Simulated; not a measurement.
# NaF6P, r2SCAN: a self-consistent calculation at fixed positions

Program: an electronic-structure code (development build), plane waves with its own PAW datasets. The cell is strained, with displaced atoms. It was generated, and needn't be a real material.

## Input

Lengths are in Å, energies in eV and positions fractional. Keys for the starting density, mixing and convergence are left out.

```yaml
crystal:
  lattice:
    - [-0.030309, 3.855512, 3.802356]
    - [3.884455, -0.064767, 3.836814]
    - [3.836343, 3.841859, -0.016655]
  atoms:
    - { symbol: Na, position: [0.487402, 0.510795, 0.522697] }
    - { symbol: F, position: [0.795715, 0.235005, 0.18073] }
    - { symbol: F, position: [0.174808, 0.852222, 0.209885] }
    - { symbol: F, position: [0.231812, 0.767569, 0.8213] }
    - { symbol: F, position: [0.780752, 0.142603, 0.838583] }
    - { symbol: F, position: [0.229313, 0.208286, 0.782217] }
    - { symbol: F, position: [0.765909, 0.777771, 0.197233] }
    - { symbol: P, position: [0.016004, 0.989091, 0.985145] }
kpoints:
  mp_grid: { grid: [4, 4, 4], shift: [0.5, 0.5, 0.5] }
magnetization:
  spin_polarized: false
scf:
  occupations: { method: fermi_dirac }
  lower_state_search: "off"
hamiltonian:
  pseudopotentials: { kind: paw }
  xc: r2scan
basis:
  ecutwfc: 500
```

## Result

- Free energy: -7110.7667 eV per cell, -888.8458 eV per atom (its zero depends on the PAW datasets)
- Energy extrapolated to zero smearing: -7110.7667 eV per cell
- Valence electrons: 56
- k-points at the start of the run: 32
- Spin: not polarised

Electrons near each atom are the smooth valence density's integral over a sphere (radii in Å: Na 1.40, F 0.96, P 1.39). The spheres may overlap, only waves up to 11 Å⁻¹ are summed, and the values aren't ionic charges.

| Atom | Electrons |
|---|---|
| Na 1 | 8.43 |
| F 2 | 6.82 |
| F 3 | 6.94 |
| F 4 | 6.94 |
| F 5 | 6.95 |
| F 6 | 6.85 |
| F 7 | 6.81 |
| P 8 | 11.40 |

Long-wave Fourier components of the smooth valence density, as its integral over the cell times exp(-iG·r), in electrons:

| h k l | d, Å | Re | Im |
|---|---|---|---|
| 0 1 0 | 4.515 | 6.85 | 0.87 |
| 1 0 0 | 4.461 | 3.13 | -0.32 |
| 0 0 1 | 4.441 | 8.76 | 0.57 |
| 1 1 1 | 4.416 | 1.15 | 0.74 |
| 1 0 1 | 3.880 | 24.3 | -0.49 |
| 0 1 1 | 3.875 | 22.5 | -1.30 |
| 1 1 0 | 3.828 | 21.1 | -0.04 |
| 1 -1 0 | 2.770 | 2.25 | 0.53 |
| 0 1 -1 | 2.743 | 3.10 | -0.23 |
| 1 2 1 | 2.729 | -3.16 | -1.62 |
| 1 0 -1 | 2.717 | -0.72 | 5.29 |
| 1 1 2 | 2.715 | 0.85 | 2.43 |
| 2 1 1 | 2.707 | -2.03 | -5.03 |
| 1 -1 1 | 2.359 | -12.4 | 0.39 |

This state isn't known to be the ground state.
